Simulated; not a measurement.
# P2SrSe2, PBE0: a self-consistent calculation at fixed positions

Program: an electronic-structure code (development build), plane waves with its own PAW datasets. The cell is a known structure type with other elements put in, at an estimated volume. It was generated, and needn't be a real material.

## Input

Lengths are in Å, energies in eV and positions fractional. Keys for the starting density, mixing and convergence are left out.

```yaml
crystal:
  lattice:
    - [0.0, 4.330672, 0.0]
    - [4.330672, 0.0, 0.0]
    - [2.165336, 2.165336, -5.978431]
  atoms:
    - { symbol: P, position: [0.375, 0.375, 0.25] }
    - { symbol: P, position: [0.625, 0.625, 0.75] }
    - { symbol: Sr, position: [0.0, 0.0, 0.0] }
    - { symbol: Se, position: [0.75, 0.25, 0.5] }
    - { symbol: Se, position: [0.25, 0.75, 0.5] }
kpoints:
  mp_grid: { grid: [3, 3, 2], shift: [0, 0, 0] }
magnetization:
  spin_polarized: false
scf:
  occupations: { method: fermi_dirac }
hamiltonian:
  pseudopotentials: { kind: paw }
  xc: pbe0
basis:
  ecutwfc: 420
```

## Result

The hybrid ran on the mesh above. Its free energy and density were then corrected to a 5×5×3 mesh, by adding the change that a PBE run showed between the two meshes.

- Free energy: -15998.0852 eV per cell, -3199.6170 eV per atom (its zero depends on the PAW datasets)
- Valence electrons: 52
- k-points at the start of the run: 8
- Spin: not polarised

Electrons near each atom are the smooth valence density's integral over a sphere (radii in Å: P 1.39, Sr 1.40, Se 1.40). The spheres may overlap, only waves up to 11 Å⁻¹ are summed, and the values aren't ionic charges.

| Atom | Electrons |
|---|---|
| P 1 | 4.29 |
| P 2 | 4.29 |
| Sr 3 | 7.98 |
| Se 4 | 14.95 |
| Se 5 | 14.95 |

Long-wave Fourier components of the smooth valence density, as its integral over the cell times exp(-iG·r), in electrons:

| h k l | d, Å | Re | Im |
|---|---|---|---|
| 0 0 1 | 5.978 | -20.7 | 0.00 |
| 0 1 0 | 4.072 | 2.09 | 0.00 |
| 0 1 1 | 4.072 | 2.09 | 0.00 |
| 1 0 0 | 4.072 | 2.09 | 0.00 |
| 1 0 1 | 4.072 | 2.09 | 0.00 |
| 1 1 1 | 3.062 | -13.7 | 0.00 |
| 1 -1 0 | 3.062 | -13.8 | 0.00 |
| 0 0 2 | 2.989 | 22.8 | 0.00 |
| 0 1 2 | 2.933 | 6.66 | 0.00 |
| 0 1 -1 | 2.933 | 6.67 | 0.00 |
| 1 0 2 | 2.933 | 6.66 | 0.00 |
| 1 0 -1 | 2.933 | 6.67 | 0.00 |
| 1 1 0 | 2.725 | 24.4 | 0.00 |
| 1 1 2 | 2.725 | 24.4 | 0.00 |

This state isn't known to be the ground state.
